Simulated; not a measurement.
# F12Cd2Ti2, a composed functional: a self-consistent calculation at fixed positions

Program: an electronic-structure code (development build), plane waves with its own PAW datasets. The cell matches entry 1527894 of the Crystallography Open Database, at 0.979 times its volume per atom.

## Input

Lengths are in Å, energies in eV and positions fractional. Keys for the starting density, mixing and convergence are left out.

```yaml
crystal:
  lattice:
    - [5.3227647, 3.07310217, 9.39428247]
    - [-2.66138235, 1.53655108, 4.69714123]
    - [0.0, -3.07310217, 4.69714123]
  atoms:
    - { symbol: F, position: [0.1925, 0.785, 0.04] }
    - { symbol: F, position: [0.6925, 0.785, 0.04] }
    - { symbol: F, position: [0.02, 0.385, 0.785] }
    - { symbol: F, position: [0.52, 0.385, 0.785] }
    - { symbol: F, position: [0.3925, 0.04, 0.385] }
    - { symbol: F, position: [0.8925, 0.04, 0.385] }
    - { symbol: F, position: [0.3075, 0.215, 0.96] }
    - { symbol: F, position: [0.8075, 0.215, 0.96] }
    - { symbol: F, position: [0.48, 0.615, 0.215] }
    - { symbol: F, position: [0.98, 0.615, 0.215] }
    - { symbol: F, position: [0.1075, 0.96, 0.615] }
    - { symbol: F, position: [0.6075, 0.96, 0.615] }
    - { symbol: Cd, position: [0.0, 0.0, 0.0] }
    - { symbol: Cd, position: [0.5, 0.0, 0.0] }
    - { symbol: Ti, position: [0.25, 0.5, 0.5] }
    - { symbol: Ti, position: [0.75, 0.5, 0.5] }
kpoints:
  mp_grid: { grid: [2, 4, 4], shift: [0.5, 0.5, 0.5] }
magnetization:
  spin_polarized: true
scf:
  occupations: { method: fermi_dirac }
hamiltonian:
  pseudopotentials: { kind: paw }
  xc: { exchange: { pbe: 0.58, rpbe: 0.42 }, correlation: lda }
basis:
  ecutwfc: 420
```

## Result

- Free energy: -31488.7898 eV per cell, -1968.0494 eV per atom (its zero depends on the PAW datasets)
- Energy extrapolated to zero smearing: -31488.6465 eV per cell
- Valence electrons: 148
- k-points at the start of the run: 16 (the crystal's symmetry wasn't imposed)
- Spin: collinear
- Total spin moment of the cell: about 0.1 μB

Electrons near each atom are the smooth valence density's integral over a sphere (radii in Å: F 0.96, Cd 1.40, Ti 1.40). The spheres may overlap, only waves up to 11 Å⁻¹ are summed, and the values aren't ionic charges. The spin moments are the program's own, from other spheres that don't overlap.

| Atom | Electrons | Spin moment, μB |
|---|---|---|
| F 1 | 6.73 | -0.10 |
| F 2 | 6.73 | -0.10 |
| F 3 | 6.73 | -0.10 |
| F 4 | 6.73 | -0.10 |
| F 5 | 6.73 | -0.10 |
| F 6 | 6.73 | -0.10 |
| F 7 | 6.73 | -0.10 |
| F 8 | 6.73 | -0.10 |
| F 9 | 6.73 | -0.10 |
| F 10 | 6.73 | -0.10 |
| F 11 | 6.73 | -0.10 |
| F 12 | 6.73 | -0.10 |
| Cd 13 | 20.39 | -0.30 |
| Cd 14 | 20.39 | -0.30 |
| Ti 15 | 10.02 | 0.85 |
| Ti 16 | 10.02 | 0.85 |

Long-wave Fourier components of the smooth valence density, as its integral over the cell times exp(-iG·r), in electrons:

| h k l | d, Å | Re | Im |
|---|---|---|---|
| 2 1 1 | 4.697 | 33.9 | 0.00 |
| 0 0 1 | 4.381 | 25.6 | 0.00 |
| 2 0 0 | 4.381 | 25.6 | 0.00 |
| 0 1 0 | 4.381 | 25.6 | 0.00 |
| 2 1 0 | 3.857 | 47.9 | 0.00 |
| 2 0 1 | 3.857 | 47.9 | 0.00 |
| 0 1 1 | 3.857 | 47.9 | 0.00 |
| 2 1 2 | 2.799 | 42.7 | 0.00 |
| 4 1 1 | 2.799 | 42.7 | 0.00 |
| 2 2 1 | 2.799 | 42.7 | 0.00 |
| 2 0 -1 | 2.661 | 8.88 | 0.00 |
| 0 1 -1 | 2.661 | 8.88 | 0.00 |
| 2 -1 0 | 2.661 | 8.88 | 0.00 |
| 4 2 1 | 2.405 | 2.69 | 0.00 |

This state isn't known to be the ground state.
